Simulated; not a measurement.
# Ru6Ho3Si6, PBE: a self-consistent calculation at fixed positions

Program: an electronic-structure code (development build), plane waves with its own PAW datasets. The cell is a slab in vacuum. It was generated, and needn't be a real material.

## Input

Lengths are in Å, energies in eV and positions fractional. Keys for the starting density, mixing and convergence are left out.

```yaml
crystal:
  lattice:
    - [5.830608, 0.0, 0.0]
    - [1.645979, 3.822888, 0.0]
    - [0.0, 0.0, 22.889323]
  atoms:
    - { symbol: Ru, position: [0.556889, 0.694037, 0.030289] }
    - { symbol: Ru, position: [0.880657, 0.49453, 0.180388] }
    - { symbol: Ru, position: [0.237985, 0.353171, 0.343986] }
    - { symbol: Ru, position: [0.748292, 0.119392, 0.105405] }
    - { symbol: Ru, position: [0.132084, 0.887189, 0.257939] }
    - { symbol: Ru, position: [0.445116, 0.708339, 0.416837] }
    - { symbol: Ho, position: [0.310704, 0.786998, 0.147877] }
    - { symbol: Ho, position: [0.61878, 0.622052, 0.308949] }
    - { symbol: Ho, position: [0.016892, 0.441038, 0.473051] }
    - { symbol: Si, position: [0.380634, 0.326526, 0.033246] }
    - { symbol: Si, position: [0.653548, 0.135489, 0.202509] }
    - { symbol: Si, position: [0.060977, 0.971729, 0.375435] }
    - { symbol: Si, position: [0.884035, 0.583104, 0.077587] }
    - { symbol: Si, position: [0.290798, 0.292206, 0.252477] }
    - { symbol: Si, position: [0.571748, 0.142201, 0.418225] }
kpoints:
  mp_grid: { grid: [4, 5, 1], shift: [0.5, 0.5, 0.0] }
magnetization:
  spin_polarized: false
scf:
  occupations: { method: fermi_dirac }
  lower_state_search: "off"
hamiltonian:
  pseudopotentials: { kind: paw }
  xc: pbe
basis:
  ecutwfc: 420
```

## Result

- Free energy: -73039.5466 eV per cell, -4869.3031 eV per atom (its zero depends on the PAW datasets)
- Energy extrapolated to zero smearing: -73038.4054 eV per cell
- Valence electrons: 183
- k-points at the start of the run: 10
- Spin: not polarised

Electrons near each atom are the smooth valence density's integral over a sphere (radii in Å: Ru 1.40, Ho 1.40, Si 1.40). The spheres may overlap, only waves up to 11 Å⁻¹ are summed, and the values aren't ionic charges.

| Atom | Electrons |
|---|---|
| Ru 1 | 15.56 |
| Ru 2 | 15.30 |
| Ru 3 | 15.65 |
| Ru 4 | 15.59 |
| Ru 5 | 15.45 |
| Ru 6 | 15.69 |
| Ho 7 | 19.01 |
| Ho 8 | 19.05 |
| Ho 9 | 18.89 |
| Si 10 | 3.63 |
| Si 11 | 3.89 |
| Si 12 | 3.79 |
| Si 13 | 4.45 |
| Si 14 | 4.60 |
| Si 15 | 3.99 |

Long-wave Fourier components of the smooth valence density, as its integral over the cell times exp(-iG·r), in electrons:

| h k l | d, Å | Re | Im |
|---|---|---|---|
| 0 0 1 | 22.889 | -1.90 | -119 |
| 0 0 2 | 11.445 | -6.27 | -1.91 |
| 0 0 3 | 7.630 | -6.01 | -33.9 |
| 0 0 4 | 5.722 | -6.75 | 0.74 |
| 1 0 0 | 5.355 | -9.94 | -7.19 |
| 1 0 1 | 5.215 | -23.2 | 24.3 |
| 1 0 -1 | 5.215 | -6.49 | 13.4 |
| 1 0 2 | 4.851 | 11.8 | 1.24 |
| 1 0 -2 | 4.851 | -23.0 | 16.7 |
| 0 0 5 | 4.578 | -12.7 | -4.21 |
| 1 0 3 | 4.383 | -29.5 | 15.5 |
| 1 0 -3 | 4.383 | -39.3 | -16.3 |
| 1 1 0 | 3.933 | 4.71 | -39.6 |
| 1 0 4 | 3.910 | 27.6 | 22.6 |

This state isn't known to be the ground state.
